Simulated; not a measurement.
# Na4Zr2S6, r2SCAN: a self-consistent calculation at fixed positions

Program: an electronic-structure code (development build), plane waves with its own PAW datasets. The cell is a known structure type with other elements put in, at an estimated volume. It was generated, and needn't be a real material.

## Input

Lengths are in Å, energies in eV and positions fractional. Keys for the starting density, mixing and convergence are left out.

```yaml
crystal:
  lattice:
    - [6.652208, 0.0, 0.0]
    - [3.326104, -5.768449, 0.0]
    - [2.247706, 0.0, -6.598827]
  atoms:
    - { symbol: Na, position: [0.0, 0.0, 0.0] }
    - { symbol: Na, position: [0.1571, 0.6858, 0.5] }
    - { symbol: Na, position: [0.8429, 0.3142, 0.5] }
    - { symbol: Zr, position: [0.66845, 0.6631, 0.0] }
    - { symbol: Zr, position: [0.33155, 0.3369, 0.0] }
    - { symbol: Na, position: [0.5, 0.0, 0.5] }
    - { symbol: S, position: [0.92427, 0.6392, 0.22441] }
    - { symbol: S, position: [0.43653, 0.6392, 0.77559] }
    - { symbol: S, position: [0.07573, 0.3608, 0.77559] }
    - { symbol: S, position: [0.56347, 0.3608, 0.22441] }
    - { symbol: S, position: [0.28513, 0.0, 0.22275] }
    - { symbol: S, position: [0.71487, 0.0, 0.77725] }
kpoints:
  mp_grid: { grid: [3, 3, 3], shift: [0.0, 0.5, 0.5] }
magnetization:
  spin_polarized: false
scf:
  occupations: { method: fermi_dirac }
  lower_state_search: "off"
hamiltonian:
  pseudopotentials: { kind: paw }
  xc: r2scan
basis:
  ecutwfc: 500
```

## Result

- Free energy: -19800.0280 eV per cell, -1650.0023 eV per atom (its zero depends on the PAW datasets)
- Energy extrapolated to zero smearing: -19800.0279 eV per cell
- Valence electrons: 96
- k-points at the start of the run: 10
- Spin: not polarised

Electrons near each atom are the smooth valence density's integral over a sphere (radii in Å: Na 1.40, Zr 1.40, S 1.32). The spheres may overlap, only waves up to 11 Å⁻¹ are summed, and the values aren't ionic charges.

| Atom | Electrons |
|---|---|
| Na 1 | 8.34 |
| Na 2 | 8.27 |
| Na 3 | 8.27 |
| Zr 4 | 9.85 |
| Zr 5 | 9.85 |
| Na 6 | 8.28 |
| S 7 | 5.43 |
| S 8 | 5.43 |
| S 9 | 5.43 |
| S 10 | 5.43 |
| S 11 | 5.44 |
| S 12 | 5.44 |

Long-wave Fourier components of the smooth valence density, as its integral over the cell times exp(-iG·r), in electrons:

| h k l | d, Å | Re | Im |
|---|---|---|---|
| 0 0 1 | 6.599 | 8.56 | 0.00 |
| 0 1 0 | 5.768 | -2.82 | 0.00 |
| 1 0 0 | 5.527 | -2.71 | 0.00 |
| 1 1 0 | 5.527 | -2.71 | 0.00 |
| 1 0 1 | 4.989 | -3.11 | 0.00 |
| 1 1 1 | 4.989 | -3.11 | 0.00 |
| 0 1 1 | 4.343 | -2.68 | 0.00 |
| 0 1 -1 | 4.343 | -2.68 | 0.00 |
| 1 0 -1 | 3.747 | 0.12 | 0.00 |
| 1 1 -1 | 3.747 | 0.12 | 0.00 |
| 0 0 2 | 3.299 | 22.7 | 0.00 |
| 2 1 1 | 3.283 | -2.36 | 0.00 |
| 1 2 0 | 3.282 | -1.76 | 0.00 |
| 1 -1 0 | 3.282 | -1.76 | 0.00 |

This state isn't known to be the ground state.
